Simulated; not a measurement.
# SiCaO4Li2, r2SCAN: a self-consistent calculation at fixed positions

Program: an electronic-structure code (development build), plane waves with its own PAW datasets. The cell is disordered. It was generated, and needn't be a real material.

## Input

Lengths are in Å, energies in eV and positions fractional. Keys for the starting density, mixing and convergence are left out.

```yaml
crystal:
  lattice:
    - [4.318048, 0.640989, 0.011977]
    - [-0.842417, 4.176872, 0.236263]
    - [-0.512766, 0.133546, 4.905783]
  atoms:
    - { symbol: Si, position: [0.582369, 0.071477, 0.924923] }
    - { symbol: Ca, position: [0.053921, 0.140871, 0.606586] }
    - { symbol: O, position: [0.460208, 0.390515, 0.341141] }
    - { symbol: O, position: [0.53375, 0.989061, 0.372423] }
    - { symbol: O, position: [0.264611, 0.68965, 0.435903] }
    - { symbol: O, position: [0.77817, 0.308553, 0.19901] }
    - { symbol: Li, position: [0.439554, 0.575395, 0.864915] }
    - { symbol: Li, position: [0.981436, 0.72879, 0.071076] }
kpoints:
  mp_grid: { grid: [4, 4, 4], shift: [0.5, 0.0, 0.0] }
magnetization:
  spin_polarized: false
scf:
  occupations: { method: methfessel_paxton, width: 0.1732 }
  lower_state_search: "off"
hamiltonian:
  pseudopotentials: { kind: paw }
  xc: r2scan
basis:
  ecutwfc: 500
```

## Result

- Free energy: -5134.9298 eV per cell, -641.8662 eV per atom (its zero depends on the PAW datasets)
- Energy extrapolated to zero smearing: -5134.9286 eV per cell
- Valence electrons: 44
- k-points at the start of the run: 32
- Spin: not polarised

Electrons near each atom are the smooth valence density's integral over a sphere (radii in Å: Si 1.40, Ca 1.40, O 0.95, Li 1.40). The spheres may overlap, only waves up to 11 Å⁻¹ are summed, and the values aren't ionic charges.

| Atom | Electrons |
|---|---|
| Si 1 | 3.68 |
| Ca 2 | 8.67 |
| O 3 | 5.51 |
| O 4 | 5.50 |
| O 5 | 5.56 |
| O 6 | 5.68 |
| Li 7 | 3.23 |
| Li 8 | 3.14 |

Long-wave Fourier components of the smooth valence density, as the integral over the cell of the density times exp(-iG·r), in electrons:

| h k l | d, Å | Re | Im |
|---|---|---|---|
| 0 0 1 | 4.888 | -9.90 | -8.79 |
| 1 0 0 | 4.341 | -4.52 | -2.11 |
| 0 1 0 | 4.242 | 1.59 | -6.11 |
| 1 0 -1 | 3.404 | -2.79 | 0.75 |
| 0 1 1 | 3.371 | -4.72 | 5.48 |
| 1 0 1 | 3.108 | 4.97 | 13.9 |
| 1 -1 0 | 3.100 | -3.28 | 3.15 |
| 0 1 -1 | 3.059 | -2.13 | -2.11 |
| 1 1 0 | 2.972 | 8.73 | 0.25 |
| 1 -1 -1 | 2.796 | 3.55 | -13.2 |
| 1 1 1 | 2.546 | 2.88 | 0.13 |
| 1 1 -1 | 2.533 | -6.63 | 2.94 |
| 1 -1 1 | 2.470 | -3.90 | 3.57 |
| 0 0 2 | 2.444 | 0.11 | 3.78 |

This state isn't known to be the ground state.
